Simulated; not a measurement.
# Br8Ba4, PBE: a self-consistent calculation at fixed positions

Program: an electronic-structure code (development build), plane waves with its own PAW datasets. The cell is a slab in vacuum. It was generated, and needn't be a real material.

## Input

Lengths are in Å, energies in eV and positions fractional. Keys for the starting density, mixing and convergence are left out.

```yaml
crystal:
  lattice:
    - [11.189095, 0.0, 0.0]
    - [0.080369, -8.22405, 0.0]
    - [0.0, 0.0, 22.04366936]
  atoms:
    - { symbol: Br, position: [0.722392, 0.033514, 0.51592989] }
    - { symbol: Br, position: [0.226903, 0.477085, 0.52195402] }
    - { symbol: Br, position: [0.576986, 0.532584, 0.48181234] }
    - { symbol: Br, position: [0.075919, 0.97146, 0.48260894] }
    - { symbol: Ba, position: [0.956117, 0.245073, 0.56862319] }
    - { symbol: Ba, position: [0.445202, 0.256039, 0.57320439] }
    - { symbol: Ba, position: [0.362676, 0.742005, 0.42679561] }
    - { symbol: Ba, position: [0.851632, 0.745818, 0.42926567] }
    - { symbol: Br, position: [0.402763, 0.147637, 0.4296647] }
    - { symbol: Br, position: [0.89256, 0.362649, 0.43450341] }
    - { symbol: Br, position: [0.914514, 0.636346, 0.57108668] }
    - { symbol: Br, position: [0.420363, 0.858642, 0.56166749] }
kpoints:
  mp_grid: { grid: [2, 3, 1], shift: [0.0, 0.0, 0.0] }
magnetization:
  spin_polarized: false
scf:
  occupations: { method: fermi_dirac }
hamiltonian:
  pseudopotentials: { kind: paw }
  xc: pbe
basis:
  ecutwfc: 420
```

## Result

- Free energy: -46084.5029 eV per cell, -3840.3752 eV per atom (its zero depends on the PAW datasets)
- Energy extrapolated to zero smearing: -46084.5029 eV per cell
- Valence electrons: 96
- k-points at the start of the run: 4
- Spin: not polarised

Electrons near each atom are the smooth valence density's integral over a sphere (radii in Å: Br 1.40, Ba 1.40). The spheres may overlap, only waves up to 11 Å⁻¹ are summed, and the values aren't ionic charges.

| Atom | Electrons |
|---|---|
| Br 1 | 6.05 |
| Br 2 | 6.05 |
| Br 3 | 6.06 |
| Br 4 | 6.06 |
| Ba 5 | 7.29 |
| Ba 6 | 7.28 |
| Ba 7 | 7.29 |
| Ba 8 | 7.28 |
| Br 9 | 6.04 |
| Br 10 | 6.07 |
| Br 11 | 6.05 |
| Br 12 | 6.06 |

Long-wave Fourier components of the smooth valence density, as its integral over the cell times exp(-iG·r), in electrons:

| h k l | d, Å | Re | Im |
|---|---|---|---|
| 0 0 1 | 22.044 | -88.0 | -0.13 |
| 1 0 0 | 11.189 | -0.82 | 0.40 |
| 0 0 2 | 11.022 | 66.6 | 0.14 |
| 1 0 1 | 9.977 | 1.06 | 0.32 |
| 1 0 -1 | 9.977 | 0.31 | -1.17 |
| 0 1 0 | 8.224 | -1.17 | -0.02 |
| 1 0 2 | 7.852 | -1.16 | -0.65 |
| 1 0 -2 | 7.852 | 0.45 | 1.66 |
| 0 1 1 | 7.705 | 6.35 | -0.27 |
| 0 1 -1 | 7.705 | -4.45 | 0.28 |
| 0 0 3 | 7.348 | -38.5 | 0.03 |
| 1 1 0 | 6.658 | -4.28 | -2.40 |
| 1 -1 0 | 6.596 | -3.27 | -1.58 |
| 0 1 2 | 6.591 | -9.69 | 0.42 |

This state isn't known to be the ground state.
